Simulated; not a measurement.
# Co8Lu8Si7, r2SCAN: a self-consistent calculation at fixed positions

Program: an electronic-structure code (development build), plane waves with its own PAW datasets. The cell is a crystal's, with a point defect. It was generated, and needn't be a real material.

## Input

Lengths are in Å, energies in eV and positions fractional. Keys for the starting density, mixing and convergence are left out.

```yaml
crystal:
  lattice:
    - [6.490353, -0.079891, -0.102688]
    - [-0.099358, 8.126524, -0.018411]
    - [-0.114843, -0.016556, 7.335121]
  atoms:
    - { symbol: Co, position: [0.350077, 0.121261, 0.434692] }
    - { symbol: Co, position: [0.326055, 0.632244, 0.431812] }
    - { symbol: Co, position: [0.167809, 0.369956, 0.932006] }
    - { symbol: Co, position: [0.158346, 0.871563, 0.940597] }
    - { symbol: Co, position: [0.834361, 0.128189, 0.05796] }
    - { symbol: Co, position: [0.844227, 0.630325, 0.07144] }
    - { symbol: Co, position: [0.667085, 0.371176, 0.554308] }
    - { symbol: Co, position: [0.659925, 0.866025, 0.562563] }
    - { symbol: Lu, position: [0.981157, 0.124029, 0.695039] }
    - { symbol: Lu, position: [0.994802, 0.629409, 0.692515] }
    - { symbol: Lu, position: [0.501546, 0.386687, 0.184749] }
    - { symbol: Lu, position: [0.517927, 0.869797, 0.187711] }
    - { symbol: Lu, position: [0.495941, 0.124908, 0.820356] }
    - { symbol: Lu, position: [0.490742, 0.623526, 0.816089] }
    - { symbol: Lu, position: [0.00724, 0.378138, 0.304639] }
    - { symbol: Lu, position: [0.013931, 0.87672, 0.312418] }
    - { symbol: Si, position: [0.201994, 0.126411, 0.112284] }
    - { symbol: Si, position: [0.204928, 0.620637, 0.115571] }
    - { symbol: Si, position: [0.30482, 0.384134, 0.614392] }
    - { symbol: Si, position: [0.29705, 0.872152, 0.622503] }
    - { symbol: Si, position: [0.714814, 0.130359, 0.38096] }
    - { symbol: Si, position: [0.704153, 0.623735, 0.385589] }
    - { symbol: Si, position: [0.79179, 0.873242, 0.885331] }
kpoints:
  mp_grid: { grid: [3, 3, 3], shift: [0.5, 0.5, 0.5] }
magnetization:
  spin_polarized: false
scf:
  occupations: { method: fermi_dirac }
  lower_state_search: "off"
hamiltonian:
  pseudopotentials: { kind: paw }
  xc: r2scan
basis:
  ecutwfc: 500
```

## Result

- Free energy: -163487.3698 eV per cell, -7108.1465 eV per atom (its zero depends on the PAW datasets)
- Energy extrapolated to zero smearing: -163487.1249 eV per cell
- Valence electrons: 364
- k-points at the start of the run: 14
- Spin: not polarised

Electrons near each atom are the smooth valence density's integral over a sphere (radii in Å: Co 1.39, Lu 1.40, Si 1.40). The spheres may overlap, only waves up to 11 Å⁻¹ are summed, and the values aren't ionic charges.

| Atom | Electrons |
|---|---|
| Co 1 | 16.76 |
| Co 2 | 16.89 |
| Co 3 | 16.77 |
| Co 4 | 16.90 |
| Co 5 | 16.78 |
| Co 6 | 16.79 |
| Co 7 | 16.79 |
| Co 8 | 16.86 |
| Lu 9 | 22.94 |
| Lu 10 | 22.95 |
| Lu 11 | 23.00 |
| Lu 12 | 23.01 |
| Lu 13 | 22.97 |
| Lu 14 | 23.01 |
| Lu 15 | 23.00 |
| Lu 16 | 22.98 |
| Si 17 | 3.60 |
| Si 18 | 3.71 |
| Si 19 | 3.59 |
| Si 20 | 3.64 |
| Si 21 | 3.61 |
| Si 22 | 3.65 |
| Si 23 | 3.67 |

Long-wave Fourier components of the smooth valence density, as the integral over the cell of the density times exp(-iG·r), in electrons:

| h k l | d, Å | Re | Im |
|---|---|---|---|
| 0 1 0 | 8.125 | 1.26 | 5.98 |
| 0 0 1 | 7.332 | 2.12 | -4.15 |
| 1 0 0 | 6.487 | -0.67 | -1.57 |
| 0 1 -1 | 5.457 | 0.32 | -4.57 |
| 0 1 1 | 5.430 | 1.90 | 3.33 |
| 1 -1 0 | 5.131 | 0.46 | 3.76 |
| 1 1 0 | 5.009 | 1.35 | 6.13 |
| 1 0 -1 | 4.936 | -2.66 | -3.04 |
| 1 0 1 | 4.784 | -1.51 | -2.34 |
| 1 -1 -1 | 4.248 | 7.50 | 2.63 |
| 1 1 -1 | 4.190 | 2.40 | 1.38 |
| 1 -1 1 | 4.162 | 3.62 | 3.67 |
| 1 1 1 | 4.084 | -4.64 | 3.71 |
| 0 2 0 | 4.062 | -3.58 | -2.20 |

This state isn't known to be the ground state. Spin polarisation was switched off, and a magnetic state may lie much lower.
